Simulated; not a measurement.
# Cs2AgAuCl6, r2SCAN: a self-consistent calculation at fixed positions

Program: an electronic-structure code (development build), plane waves with its own PAW datasets. The cell is strained, with displaced atoms. It was generated, and needn't be a real material.

## Input

Lengths are in Å, energies in eV and positions fractional. Keys for the starting density, mixing and convergence are left out.

```yaml
crystal:
  lattice:
    - [0.310829, 5.548791, 5.148582]
    - [5.169021, 0.086913, 5.372498]
    - [5.095503, 5.699189, 0.16043]
  atoms:
    - { symbol: Cs, position: [0.226642, 0.26105, 0.268016] }
    - { symbol: Cs, position: [0.763169, 0.751608, 0.743543] }
    - { symbol: Ag, position: [0.498467, 0.491212, 0.503963] }
    - { symbol: Au, position: [0.997156, 0.028321, 0.993247] }
    - { symbol: Cl, position: [0.764497, 0.227934, 0.244883] }
    - { symbol: Cl, position: [0.236107, 0.780457, 0.233389] }
    - { symbol: Cl, position: [0.249656, 0.766039, 0.757296] }
    - { symbol: Cl, position: [0.764254, 0.214799, 0.770483] }
    - { symbol: Cl, position: [0.282835, 0.215158, 0.742741] }
    - { symbol: Cl, position: [0.780914, 0.750792, 0.2344] }
kpoints:
  mp_grid: { grid: [3, 3, 3], shift: [0.0, 0.5, 0.0] }
magnetization:
  spin_polarized: false
scf:
  occupations: { method: fermi_dirac }
  lower_state_search: "off"
hamiltonian:
  pseudopotentials: { kind: paw }
  xc: r2scan
basis:
  ecutwfc: 500
```

## Result

- Free energy: -38652.4450 eV per cell, -3865.2445 eV per atom (its zero depends on the PAW datasets)
- Energy extrapolated to zero smearing: -38652.3972 eV per cell
- Valence electrons: 98
- k-points at the start of the run: 14
- Spin: not polarised

Electrons near each atom are the smooth valence density's integral over a sphere (radii in Å: Cs 1.40, Ag 1.40, Au 1.40, Cl 1.28). The spheres may overlap, only waves up to 11 Å⁻¹ are summed, and the values aren't ionic charges.

| Atom | Electrons |
|---|---|
| Cs 1 | 6.68 |
| Cs 2 | 6.68 |
| Ag 3 | 17.81 |
| Au 4 | 17.81 |
| Cl 5 | 6.32 |
| Cl 6 | 6.18 |
| Cl 7 | 6.21 |
| Cl 8 | 6.19 |
| Cl 9 | 6.23 |
| Cl 10 | 6.18 |

Long-wave Fourier components of the smooth valence density, as the integral over the cell of the density times exp(-iG·r), in electrons:

| h k l | d, Å | Re | Im |
|---|---|---|---|
| 1 1 1 | 6.263 | 1.75 | -2.63 |
| 0 1 0 | 6.126 | 4.25 | -3.54 |
| 0 0 1 | 5.981 | 0.79 | 1.13 |
| 1 0 0 | 5.763 | 2.57 | 0.15 |
| 1 0 1 | 5.576 | 31.7 | -1.15 |
| 1 1 0 | 5.169 | 31.1 | -0.46 |
| 0 1 1 | 4.963 | 30.9 | 1.09 |
| 0 1 -1 | 3.818 | 27.8 | -2.21 |
| 1 1 2 | 3.794 | 27.7 | -0.61 |
| 2 1 1 | 3.764 | 27.5 | 0.56 |
| 1 2 1 | 3.724 | 26.9 | -3.80 |
| 1 -1 0 | 3.625 | 26.5 | 0.61 |
| 1 0 -1 | 3.451 | 26.1 | 3.34 |
| 2 1 2 | 3.358 | -0.97 | -1.19 |

This state isn't known to be the ground state.
